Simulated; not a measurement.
# Ni, B3LYP: a self-consistent calculation at fixed positions

Program: an electronic-structure code (development build), plane waves with its own PAW datasets. The system is an isolated atom, molecule or cluster in a periodic box.

## Input

Lengths are in Å, energies in eV and positions fractional. Keys for the starting density, mixing and convergence are left out.

```yaml
crystal:
  lattice:
    - [9.223683, 0.0, 0.0]
    - [0.0, 9.796249, 0.0]
    - [0.0, 0.0, 9.171031]
  atoms:
    - { symbol: Ni, position: [0.5, 0.5, 0.5], spin: 2.0 }
kpoints:
  mp_grid: { grid: [1, 1, 1], shift: [0, 0, 0] }
magnetization:
  spin_polarized: true
scf:
  occupations: { method: fermi_dirac }
hamiltonian:
  pseudopotentials: { kind: paw }
  xc: b3lyp
basis:
  ecutwfc: 420
```

## Result

- Free energy: -5842.6119 eV per cell, -5842.6119 eV per atom (its zero depends on the PAW datasets)
- Energy extrapolated to zero smearing: -5842.6119 eV per cell
- Valence electrons: 18
- k-points at the start of the run: 1
- Spin: collinear
- Total spin moment of the cell: about 2.0 μB

Electrons near each atom are the smooth valence density's integral over a sphere (radii in Å: Ni 1.38). The spheres may overlap, only waves up to 11 Å⁻¹ are summed, and the values aren't ionic charges. The spin moments are the program's own, from other spheres that don't overlap.

| Atom | Electrons | Spin moment, μB |
|---|---|---|
| Ni 1 | 16.75 | 2.00 |

Long-wave Fourier components of the smooth valence density, as its integral over the cell times exp(-iG·r), in electrons:

| h k l | d, Å | Re | Im |
|---|---|---|---|
| 0 1 0 | 9.796 | -17.4 | 0.00 |
| 1 0 0 | 9.224 | -17.3 | 0.00 |
| 0 0 1 | 9.171 | -17.3 | 0.00 |
| 1 1 0 | 6.715 | 16.8 | 0.00 |
| 1 -1 0 | 6.715 | 16.8 | 0.00 |
| 0 1 1 | 6.695 | 16.8 | 0.00 |
| 0 1 -1 | 6.695 | 16.8 | 0.00 |
| 1 0 1 | 6.503 | 16.7 | 0.00 |
| 1 0 -1 | 6.503 | 16.7 | 0.00 |
| 1 1 1 | 5.418 | -16.2 | 0.00 |
| 1 1 -1 | 5.418 | -16.2 | 0.00 |
| 1 -1 1 | 5.418 | -16.2 | 0.00 |
| 1 -1 -1 | 5.418 | -16.2 | 0.00 |
| 0 2 0 | 4.898 | 16.0 | 0.00 |

This state isn't known to be the ground state.
